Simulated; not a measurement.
# F6VHf, PBE with spin-orbit coupling: a self-consistent calculation at fixed positions

Program: an electronic-structure code (development build), plane waves with its own PAW datasets. The cell is strained, with displaced atoms. It was generated, and needn't be a real material.

## Input

Lengths are in Å, energies in eV and positions fractional. Keys for the starting density, mixing and convergence are left out.

```yaml
crystal:
  lattice:
    - [0.145558, 4.176129, 4.091261]
    - [4.112059, 0.090778, 4.146041]
    - [4.087764, 4.206614, 0.115072]
  atoms:
    - { symbol: F, position: [0.223039, 0.265569, 0.733837] }
    - { symbol: F, position: [0.738875, 0.76982, 0.251128] }
    - { symbol: F, position: [0.775024, 0.245578, 0.258196] }
    - { symbol: F, position: [0.245127, 0.777819, 0.725049] }
    - { symbol: F, position: [0.243423, 0.74294, 0.237867] }
    - { symbol: F, position: [0.752912, 0.237812, 0.771186] }
    - { symbol: V, position: [0.510857, 0.498048, 0.476795], spin: 2, spin_axis: [0.02489, 0.71411, 0.69959] }
    - { symbol: Hf, position: [0.99788, 0.98749, 0.012367] }
kpoints:
  mp_grid: { grid: [4, 4, 4], shift: [0.5, 0.5, 0.0] }
magnetization:
  noncollinear: true
  spin_orbit: true
scf:
  occupations: { method: fermi_dirac }
hamiltonian:
  pseudopotentials: { kind: paw_fr }
  xc: pbe
basis:
  ecutwfc: 420
```

## Result

The moments were held by a constraint that the input above leaves out: spin_locking {"lock_directions": true}.

- Free energy: -23512.0573 eV per cell, -2939.0072 eV per atom (its zero depends on the PAW datasets)
- Energy extrapolated to zero smearing: -23512.0570 eV per cell
- Valence electrons: 81
- k-points at the start of the run: 64
- Spin: spinor wavefunctions
- Total spin moment of the cell: about (0.1, 2.1, 2.1) μB

Electrons near each atom are the smooth valence density's integral over a sphere (radii in Å: F 0.96, V 1.40, Hf 1.40). The spheres may overlap, only waves up to 11 Å⁻¹ are summed, and the values aren't ionic charges. The spin moments are the program's own, under a smooth weight round each atom that overlaps its neighbours', so an atom can show some of a neighbour's spin and they needn't add up to the total.

| Atom | Electrons | Spin moment (x, y, z), μB |
|---|---|---|
| F 1 | 6.74 | 0.00, 0.07, 0.06 |
| F 2 | 6.79 | 0.00, 0.09, 0.08 |
| F 3 | 6.79 | 0.01, 0.14, 0.14 |
| F 4 | 6.75 | 0.00, 0.06, 0.06 |
| F 5 | 6.77 | 0.00, 0.07, 0.07 |
| F 6 | 6.74 | 0.00, 0.04, 0.04 |
| V 7 | 12.27 | 0.06, 1.71, 1.67 |
| Hf 8 | 24.53 | 0.00, 0.03, 0.03 |

Long-wave Fourier components of the smooth valence density, as its integral over the cell times exp(-iG·r), in electrons:

| h k l | d, Å | Re | Im |
|---|---|---|---|
| 1 1 1 | 4.844 | 12.7 | -0.37 |
| 0 1 0 | 4.704 | 12.4 | 1.37 |
| 0 0 1 | 4.663 | 10.1 | -3.18 |
| 1 0 0 | 4.616 | 13.0 | 0.96 |
| 1 0 1 | 4.144 | 42.1 | 1.63 |
| 1 1 0 | 4.058 | 42.1 | 0.38 |
| 0 1 1 | 4.023 | 41.9 | 1.42 |
| 1 1 2 | 2.930 | 14.4 | 2.14 |
| 2 1 1 | 2.920 | 14.5 | -3.38 |
| 1 2 1 | 2.918 | 14.4 | 5.86 |
| 0 1 -1 | 2.880 | 13.9 | 0.97 |
| 1 -1 0 | 2.845 | 14.0 | 1.10 |
| 1 0 -1 | 2.799 | 13.7 | 0.69 |
| 2 1 2 | 2.528 | 4.80 | -1.35 |
